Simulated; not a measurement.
# K2, r2SCAN: a self-consistent calculation at fixed positions

Program: an electronic-structure code (development build), plane waves with its own PAW datasets. The cell is a slab in vacuum. It was generated, and needn't be a real material.

## Input

Lengths are in Å, energies in eV and positions fractional. Keys for the starting density, mixing and convergence are left out.

```yaml
crystal:
  lattice:
    - [3.744471, 0.0, 0.0]
    - [-1.108136, 5.756769, 0.0]
    - [0.0, 0.0, 18.84511804]
  atoms:
    - { symbol: K, position: [0.786982, 0.219983, 0.4510452] }
    - { symbol: K, position: [0.414607, 0.674405, 0.5489548] }
kpoints:
  mp_grid: { grid: [5, 3, 1], shift: [0.0, 0.5, 0.0] }
magnetization:
  spin_polarized: false
scf:
  occupations: { method: fermi_dirac, width: 0.0384 }
  lower_state_search: "off"
hamiltonian:
  pseudopotentials: { kind: paw }
  xc: r2scan
efield:
  axis: 3
  dipole_correction: true
basis:
  ecutwfc: 500
```

## Result

- Free energy: -3083.8767 eV per cell, -1541.9383 eV per atom (its zero depends on the PAW datasets)
- Energy extrapolated to zero smearing: -3083.8712 eV per cell
- Valence electrons: 18
- k-points at the start of the run: 8
- Spin: not polarised

Electrons near each atom are the smooth valence density's integral over a sphere (radii in Å: K 1.40). The spheres may overlap, only waves up to 11 Å⁻¹ are summed, and the values aren't ionic charges.

| Atom | Electrons |
|---|---|
| K 1 | 7.83 |
| K 2 | 7.83 |

Long-wave Fourier components of the smooth valence density, as its integral over the cell times exp(-iG·r), in electrons:

| h k l | d, Å | Re | Im |
|---|---|---|---|
| 0 0 1 | 18.845 | -16.8 | 0.00 |
| 0 0 2 | 9.423 | 13.5 | 0.00 |
| 0 0 3 | 6.282 | -9.16 | 0.00 |
| 0 1 0 | 5.757 | -1.92 | -0.66 |
| 0 1 1 | 5.506 | -2.10 | -0.72 |
| 0 1 -1 | 5.506 | 5.72 | 1.97 |
| 0 1 2 | 4.912 | 5.70 | 1.97 |
| 0 1 -2 | 4.912 | -8.69 | -2.99 |
| 0 0 4 | 4.711 | 4.57 | 0.00 |
| 0 1 3 | 4.244 | -8.35 | -2.88 |
| 0 1 -3 | 4.244 | 10.4 | 3.59 |
| 0 0 5 | 3.769 | -0.40 | 0.00 |
| 1 0 0 | 3.677 | -3.63 | 2.66 |
| 0 1 4 | 3.646 | 9.73 | 3.35 |

This state isn't known to be the ground state.
